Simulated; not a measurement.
# Sb2FeCe6, PBE +U: a self-consistent calculation at fixed positions

Program: an electronic-structure code (development build), plane waves with its own PAW datasets. The cell is a known structure type with other elements put in, then strained and with its atoms displaced. It was generated, and needn't be a real material.

## Input

Lengths are in Å, energies in eV and positions fractional. Keys for the starting density, mixing and convergence are left out.

```yaml
crystal:
  lattice:
    - [4.215676, 7.194141, -0.058576]
    - [-4.373816, 7.285443, 0.066706]
    - [-0.063903, 0.002394, 4.076512]
  atoms:
    - { symbol: Sb, position: [0.311686, 0.355642, 0.999181] }
    - { symbol: Sb, position: [0.667598, 0.643382, 0.012817] }
    - { symbol: Fe, position: [0.969791, 0.012822, 0.527153], spin: 4.0 }
    - { symbol: Ce, position: [0.598808, 0.376486, 0.498475], spin: 1.0 }
    - { symbol: Ce, position: [0.398562, 0.9974, 0.462645], spin: 1.0 }
    - { symbol: Ce, position: [0.005622, 0.599498, 0.484056], spin: 1.0 }
    - { symbol: Ce, position: [0.214429, 0.778195, 0.979045], spin: 1.0 }
    - { symbol: Ce, position: [0.761853, 0.020917, 0.046265], spin: 1.0 }
    - { symbol: Ce, position: [0.997578, 0.253408, 0.990742], spin: 1.0 }
kpoints:
  mp_grid: { grid: [3, 3, 5], shift: [0.0, 0.0, 0.0] }
magnetization:
  spin_polarized: true
scf:
  occupations: { method: fermi_dirac }
hamiltonian:
  pseudopotentials: { kind: paw }
  xc: pbe
  hubbard:
    projectors: all-electron-ortho-atomic
    sites:
      - { species: Ce, l: f, u_eff: 3.99 }
      - { species: Fe, l: d, u_eff: 2.43 }
basis:
  ecutwfc: 420
```

## Result

- Free energy: -56900.5774 eV per cell, -6322.2864 eV per atom (its zero depends on the PAW datasets)
- Energy extrapolated to zero smearing: -56900.4253 eV per cell
- Valence electrons: 118
- k-points at the start of the run: 23
- Spin: collinear
- Total spin moment of the cell: about -3.7 μB

Electrons near each atom are the smooth valence density's integral over a sphere (radii in Å: Sb 1.40, Fe 1.40, Ce 1.40). The spheres may overlap, only waves up to 11 Å⁻¹ are summed, and the values aren't ionic charges. The spin moments are the program's own, from other spheres that don't overlap.

| Atom | Electrons | Spin moment, μB |
|---|---|---|
| Sb 1 | 13.32 | 0.00 |
| Sb 2 | 13.23 | 0.00 |
| Fe 3 | 15.78 | 2.12 |
| Ce 4 | 9.41 | -1.12 |
| Ce 5 | 9.33 | 1.02 |
| Ce 6 | 9.40 | -1.09 |
| Ce 7 | 9.48 | -1.08 |
| Ce 8 | 9.59 | -1.09 |
| Ce 9 | 9.47 | -1.10 |

Long-wave Fourier components of the smooth valence density, as its integral over the cell times exp(-iG·r), in electrons:

| h k l | d, Å | Re | Im |
|---|---|---|---|
| 0 1 0 | 7.455 | 4.51 | -3.75 |
| 1 0 0 | 7.316 | 9.82 | 1.99 |
| 1 1 0 | 7.239 | 9.25 | 2.70 |
| 1 -1 0 | 4.293 | 17.2 | 1.25 |
| 1 2 0 | 4.246 | 23.8 | -1.02 |
| 2 1 0 | 4.168 | 20.4 | 9.53 |
| 0 0 1 | 4.075 | 8.95 | -1.59 |
| 0 2 0 | 3.728 | 9.93 | -0.76 |
| 2 0 0 | 3.658 | 3.45 | 1.11 |
| 2 2 0 | 3.619 | 2.88 | 5.90 |
| 0 1 1 | 3.616 | -14.6 | 0.85 |
| 1 0 -1 | 3.599 | -11.8 | -6.23 |
| 1 1 1 | 3.552 | -10.4 | 1.27 |
| 1 1 -1 | 3.550 | -11.3 | -7.37 |

A later search on this cell and these settings reached a state 4.2 meV per atom lower, so the state above isn't the ground state. An open f shell has many self-consistent states, and a run often ends in a higher one.
